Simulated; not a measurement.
# BaOs, ωPBEh: a self-consistent calculation at fixed positions

Program: an electronic-structure code (development build), plane waves with its own PAW datasets. The cell is a known structure type with other elements put in, at an estimated volume. It was generated, and needn't be a real material.

## Input

Lengths are in Å, energies in eV and positions fractional. Keys for the starting density, mixing and convergence are left out.

```yaml
crystal:
  lattice:
    - [0.0, 2.84755711, 2.84755711]
    - [2.84755711, 0.0, 2.84755711]
    - [2.84755711, 2.84755711, 0.0]
  atoms:
    - { symbol: Ba, position: [0.0, 0.0, 0.0], spin: 0.0 }
    - { symbol: Os, position: [0.5, 0.5, 0.5], spin: 2.0 }
kpoints:
  mp_grid: { grid: [6, 6, 6], shift: [0, 0, 0] }
magnetization:
  spin_polarized: true
scf:
  occupations: { method: fermi_dirac }
hamiltonian:
  pseudopotentials: { kind: paw }
  xc: wpbeh
basis:
  ecutwfc: 420
```

## Result

- Free energy: -17320.5051 eV per cell, -8660.2525 eV per atom (its zero depends on the PAW datasets)
- Energy extrapolated to zero smearing: -17320.4859 eV per cell
- Valence electrons: 26
- k-points at the start of the run: 16
- Spin: collinear
- Total spin moment of the cell: about -1.4 μB

Electrons near each atom are the smooth valence density's integral over a sphere (radii in Å: Ba 1.40, Os 1.40). The spheres may overlap, only waves up to 11 Å⁻¹ are summed, and the values aren't ionic charges. The spin moments are the program's own, from other spheres that don't overlap.

| Atom | Electrons | Spin moment, μB |
|---|---|---|
| Ba 1 | 7.72 | -0.08 |
| Os 2 | 14.95 | -1.14 |

Long-wave Fourier components of the smooth valence density, as its integral over the cell times exp(-iG·r), in electrons:

| h k l | d, Å | Re | Im |
|---|---|---|---|
| 0 0 1 | 3.288 | -6.03 | 0.00 |
| 0 1 0 | 3.288 | -6.03 | 0.00 |
| 1 0 0 | 3.288 | -6.03 | 0.00 |
| 1 1 1 | 3.288 | -6.03 | 0.00 |
| 0 1 1 | 2.848 | 11.7 | 0.00 |
| 1 0 1 | 2.848 | 11.7 | 0.00 |
| 1 1 0 | 2.848 | 11.7 | 0.00 |
| 0 1 -1 | 2.014 | 6.14 | 0.00 |
| 1 0 -1 | 2.014 | 6.14 | 0.00 |
| 1 1 2 | 2.014 | 6.14 | 0.00 |
| 1 2 1 | 2.014 | 6.14 | 0.00 |
| 1 -1 0 | 2.014 | 6.14 | 0.00 |
| 2 1 1 | 2.014 | 6.14 | 0.00 |
| 0 1 2 | 1.717 | -3.47 | 0.00 |

This state isn't known to be the ground state.
